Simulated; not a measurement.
# CaTiO3, a composed functional: a self-consistent calculation at fixed positions

Program: an electronic-structure code (development build), plane waves with its own PAW datasets. The cell is strained, with displaced atoms. It was generated, and needn't be a real material.

## Input

Lengths are in Å, energies in eV and positions fractional. Keys for the starting density, mixing and convergence are left out.

```yaml
crystal:
  lattice:
    - [2.697156, 2.730551, 7.4e-05]
    - [2.696618, -2.730019, 0.00168]
    - [-0.001249, 0.00113, -3.84545]
  atoms:
    - { symbol: Ca, position: [0.487561, 0.484589, 0.012957] }
    - { symbol: Ti, position: [0.022137, 0.036967, 0.505719], spin: 1.0 }
    - { symbol: O, position: [0.005975, 0.024419, 0.001405] }
    - { symbol: O, position: [0.502155, 0.996333, 0.492946] }
    - { symbol: O, position: [0.997591, 0.482857, 0.504294] }
kpoints:
  mp_grid: { grid: [3, 3, 3], shift: [0, 0, 0] }
magnetization:
  spin_polarized: true
scf:
  occupations: { method: fermi_dirac, width: 0.1026 }
hamiltonian:
  pseudopotentials: { kind: paw }
  xc:
    exchange: pbe
    correlation: pbe
    exx: [{ coeff: 0.322, omega: 0.504 }, { coeff: 0.061 }]
basis:
  ecutwfc: 420
```

## Result

The hybrid ran on the mesh above. Its free energy and density were then corrected to a 5×5×5 mesh, by adding the change that a PBE run showed between the two meshes.

- Free energy: -6026.4569 eV per cell, -1205.2914 eV per atom (its zero depends on the PAW datasets)
- Valence electrons: 40
- k-points at the start of the run: 14
- Spin: collinear, with every site's spin moment under 0.01 μB

Electrons near each atom are the smooth valence density's integral over a sphere (radii in Å: Ca 1.40, Ti 1.40, O 0.95). The spheres may overlap, only waves up to 11 Å⁻¹ are summed, and the values aren't ionic charges.

| Atom | Electrons |
|---|---|
| Ca 1 | 8.33 |
| Ti 2 | 12.63 |
| O 3 | 5.82 |
| O 4 | 5.81 |
| O 5 | 5.86 |

Long-wave Fourier components of the smooth valence density, as the integral over the cell of the density times exp(-iG·r), in electrons:

| h k l | d, Å | Re | Im |
|---|---|---|---|
| 0 0 1 | 3.845 | -6.88 | -0.38 |
| 1 0 0 | 3.838 | 6.81 | -1.75 |
| 0 1 0 | 3.837 | 6.69 | -3.84 |
| 1 -1 0 | 2.730 | 7.40 | 1.58 |
| 0 1 -1 | 2.717 | -7.28 | 0.43 |
| 1 0 -1 | 2.716 | -7.30 | -0.69 |
| 1 0 1 | 2.716 | -7.30 | 1.16 |
| 0 1 1 | 2.715 | -7.22 | 1.05 |
| 1 1 0 | 2.697 | 6.79 | -2.89 |
| 1 -1 1 | 2.227 | 9.26 | -0.75 |
| 1 -1 -1 | 2.226 | 9.30 | -0.53 |
| 1 1 -1 | 2.209 | 9.27 | 2.60 |
| 1 1 1 | 2.207 | 9.52 | 2.37 |
| 0 0 2 | 1.923 | 16.5 | -0.81 |

This state isn't known to be the ground state. A hybrid can settle in a wrong state on a partly filled d or f shell, so these values are doubtful.
